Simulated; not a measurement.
# Si2O4, r2SCAN: a self-consistent calculation at fixed positions

Program: an electronic-structure code (development build), plane waves with its own PAW datasets. The cell matches entry 9005852 of the Crystallography Open Database, at 0.974 times its volume per atom.

## Input

Lengths are in Å, energies in eV and positions fractional. Keys for the starting density, mixing and convergence are left out.

```yaml
crystal:
  lattice:
    - [4.14120332, 0.0, 0.0]
    - [0.0, 4.14120332, 0.0]
    - [0.0, 0.0, 2.64246701]
  atoms:
    - { symbol: Si, position: [0.0, 0.0, 0.0] }
    - { symbol: Si, position: [0.5, 0.5, 0.5] }
    - { symbol: O, position: [0.30615, 0.30615, 0.0] }
    - { symbol: O, position: [0.19385, 0.80615, 0.5] }
    - { symbol: O, position: [0.69385, 0.69385, 0.0] }
    - { symbol: O, position: [0.80615, 0.19385, 0.5] }
kpoints:
  mp_grid: { grid: [4, 4, 7], shift: [0.5, 0.5, 0.0] }
magnetization:
  spin_polarized: false
scf:
  occupations: { method: fermi_dirac }
  lower_state_search: "off"
hamiltonian:
  pseudopotentials: { kind: paw }
  xc: r2scan
basis:
  ecutwfc: 500
```

## Result

- Free energy: -3559.2885 eV per cell, -593.2148 eV per atom (its zero depends on the PAW datasets)
- Energy extrapolated to zero smearing: -3559.2885 eV per cell
- Valence electrons: 32
- k-points at the start of the run: 12
- Spin: not polarised

Electrons near each atom are the smooth valence density's integral over a sphere (radii in Å: Si 1.40, O 0.95). The spheres may overlap, only waves up to 11 Å⁻¹ are summed, and the values aren't ionic charges.

| Atom | Electrons |
|---|---|
| Si 1 | 6.82 |
| Si 2 | 6.82 |
| O 3 | 6.07 |
| O 4 | 6.07 |
| O 5 | 6.07 |
| O 6 | 6.07 |

Long-wave Fourier components of the smooth valence density, as its integral over the cell times exp(-iG·r), in electrons:

| h k l | d, Å | Re | Im |
|---|---|---|---|
| 1 1 0 | 2.928 | 3.73 | 0.00 |
| 1 -1 0 | 2.928 | 3.73 | 0.00 |
| 0 1 1 | 2.228 | -4.48 | 0.00 |
| 0 1 -1 | 2.228 | -4.48 | 0.00 |
| 1 0 1 | 2.228 | -4.48 | 0.00 |
| 1 0 -1 | 2.228 | -4.48 | 0.00 |
| 0 2 0 | 2.071 | -9.57 | 0.00 |
| 2 0 0 | 2.071 | -9.57 | 0.00 |
| 1 1 1 | 1.962 | -10.7 | 0.00 |
| 1 1 -1 | 1.962 | -10.7 | 0.00 |
| 1 -1 1 | 1.962 | 10.7 | 0.00 |
| 1 -1 -1 | 1.962 | 10.7 | 0.00 |
| 1 2 0 | 1.852 | 6.86 | 0.00 |
| 1 -2 0 | 1.852 | -6.86 | 0.00 |

This state isn't known to be the ground state.
